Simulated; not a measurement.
# Sb2Au2La4, PBE: a self-consistent calculation at fixed positions

Program: an electronic-structure code (development build), plane waves with its own PAW datasets. The cell is a known structure type with other elements put in, then strained and with its atoms displaced. It was generated, and needn't be a real material.

## Input

Lengths are in Å, energies in eV and positions fractional. Keys for the starting density, mixing and convergence are left out.

```yaml
crystal:
  lattice:
    - [5.086647, 4.130119, 0.001149]
    - [5.072755, -4.113073, 0.017238]
    - [-0.011574, 0.012428, -6.33976]
  atoms:
    - { symbol: Sb, position: [0.213571, 0.812495, 0.741648] }
    - { symbol: Sb, position: [0.799347, 0.163531, 0.276096] }
    - { symbol: Au, position: [0.520016, 0.47818, 0.986675] }
    - { symbol: Au, position: [0.417665, 0.542296, 0.458756] }
    - { symbol: La, position: [0.683819, 0.012317, 0.725864] }
    - { symbol: La, position: [0.341682, 0.987556, 0.230418] }
    - { symbol: La, position: [0.971897, 0.636404, 0.194855] }
    - { symbol: La, position: [0.083176, 0.304178, 0.743939] }
kpoints:
  mp_grid: { grid: [3, 3, 3], shift: [0.5, 0.5, 0.0] }
magnetization:
  spin_polarized: false
scf:
  occupations: { method: fermi_dirac }
  lower_state_search: "off"
hamiltonian:
  pseudopotentials: { kind: paw }
  xc: pbe
basis:
  ecutwfc: 420
```

## Result

- Free energy: -64272.3808 eV per cell, -8034.0476 eV per atom (its zero depends on the PAW datasets)
- Energy extrapolated to zero smearing: -64272.2205 eV per cell
- Valence electrons: 112
- k-points at the start of the run: 14
- Spin: not polarised

Electrons near each atom are the smooth valence density's integral over a sphere (radii in Å: Sb 1.40, Au 1.40, La 1.40). The spheres may overlap, only waves up to 11 Å⁻¹ are summed, and the values aren't ionic charges.

| Atom | Electrons |
|---|---|
| Sb 1 | 13.15 |
| Sb 2 | 13.09 |
| Au 3 | 17.67 |
| Au 4 | 17.76 |
| La 5 | 8.18 |
| La 6 | 8.16 |
| La 7 | 8.14 |
| La 8 | 8.19 |

Long-wave Fourier components of the smooth valence density, as its integral over the cell times exp(-iG·r), in electrons:

| h k l | d, Å | Re | Im |
|---|---|---|---|
| 1 0 0 | 6.412 | -17.1 | -8.67 |
| 0 1 0 | 6.391 | -12.9 | 1.40 |
| 0 0 1 | 6.340 | 0.01 | -2.30 |
| 1 1 0 | 5.080 | 38.1 | 5.29 |
| 0 1 -1 | 4.513 | 3.57 | -5.64 |
| 1 0 1 | 4.510 | 11.9 | 8.71 |
| 1 0 -1 | 4.506 | -14.0 | 5.06 |
| 0 1 1 | 4.489 | -11.0 | 0.08 |
| 1 -1 0 | 4.122 | -0.21 | 9.66 |
| 1 1 -1 | 3.971 | -4.74 | -2.29 |
| 1 1 1 | 3.957 | -0.97 | -5.10 |
| 1 -1 1 | 3.462 | 3.32 | -15.1 |
| 1 -1 -1 | 3.449 | 5.11 | -17.1 |
| 2 0 0 | 3.206 | 3.80 | 7.35 |

This state isn't known to be the ground state.
